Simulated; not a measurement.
# C3NH7, r2SCAN: a self-consistent calculation at fixed positions

Program: an electronic-structure code (development build), plane waves with its own PAW datasets. The system is an isolated atom, molecule or cluster in a periodic box.

## Input

Lengths are in Å, energies in eV and positions fractional. Keys for the starting density, mixing and convergence are left out.

```yaml
crystal:
  lattice:
    - [12.330658, 0.0, 0.0]
    - [0.0, 13.100427, 0.0]
    - [0.0, 0.0, 11.508855]
  atoms:
    - { symbol: C, position: [0.519169078, 0.495514102, 0.559910253], spin: 0.25 }
    - { symbol: C, position: [0.528171533, 0.607268272, 0.532518583], spin: 0.25 }
    - { symbol: "N", position: [0.434277204, 0.622080035, 0.444431066], spin: 0.25 }
    - { symbol: C, position: [0.581291823, 0.422404252, 0.514029314], spin: 0.25 }
    - { symbol: H, position: [0.46097331, 0.472879928, 0.624783301] }
    - { symbol: H, position: [0.594899462, 0.62291868, 0.493410389] }
    - { symbol: H, position: [0.510857879, 0.650895303, 0.602821499] }
    - { symbol: H, position: [0.447635344, 0.579097331, 0.375216699] }
    - { symbol: H, position: [0.363124025, 0.611298012, 0.481958223] }
    - { symbol: H, position: [0.578168761, 0.349104697, 0.545639561] }
    - { symbol: H, position: [0.636875975, 0.449303076, 0.453164101] }
kpoints:
  mp_grid: { grid: [1, 1, 1], shift: [0.0, 0.0, 0.0] }
magnetization:
  spin_polarized: true
scf:
  occupations: { method: fermi_dirac }
hamiltonian:
  pseudopotentials: { kind: paw }
  xc: r2scan
basis:
  ecutwfc: 500
total_charge: 1
```

## Result

- Free energy: -1244.4580 eV per cell, -113.1325 eV per atom (its zero depends on the PAW datasets)
- Energy extrapolated to zero smearing: -1244.4579 eV per cell
- Valence electrons: 23
- k-points at the start of the run: 1
- Spin: collinear
- Total spin moment of the cell: about 1.0 μB

Electrons near each atom are the smooth valence density's integral over a sphere (radii in Å: C 1.06, N 1.02, H 0.66). The spheres may overlap, only waves up to 11 Å⁻¹ are summed, and the values aren't ionic charges. The spin moments are the program's own, from other spheres that don't overlap.

| Atom | Electrons | Spin moment, μB |
|---|---|---|
| C 1 | 4.62 | 0.02 |
| C 2 | 4.82 | 0.00 |
| N 3 | 5.28 | 0.16 |
| C 4 | 4.63 | 0.05 |
| H 5 | 0.89 | 0.00 |
| H 6 | 1.07 | 0.00 |
| H 7 | 0.98 | 0.00 |
| H 8 | 1.00 | 0.00 |
| H 9 | 1.00 | 0.00 |
| H 10 | 0.94 | 0.00 |
| H 11 | 0.93 | 0.00 |

Long-wave Fourier components of the smooth valence density, as its integral over the cell times exp(-iG·r), in electrons:

| h k l | d, Å | Re | Im |
|---|---|---|---|
| 0 1 0 | 13.100 | -18.5 | 4.98 |
| 1 0 0 | 12.331 | -20.5 | 1.63 |
| 0 0 1 | 11.509 | -20.9 | 1.30 |
| 1 1 0 | 8.979 | 18.8 | -6.24 |
| 1 -1 0 | 8.979 | 14.1 | 3.10 |
| 0 1 1 | 8.646 | 17.7 | -5.77 |
| 0 1 -1 | 8.646 | 15.8 | -3.12 |
| 1 0 1 | 8.414 | 17.4 | -3.12 |
| 1 0 -1 | 8.414 | 19.8 | -0.27 |
| 1 1 1 | 7.079 | -17.1 | 6.61 |
| 1 1 -1 | 7.079 | -17.1 | 4.96 |
| 1 -1 1 | 7.079 | -11.1 | -0.55 |
| 1 -1 -1 | 7.079 | -14.4 | -4.55 |
| 0 2 0 | 6.550 | 7.97 | -6.29 |

This state isn't known to be the ground state.
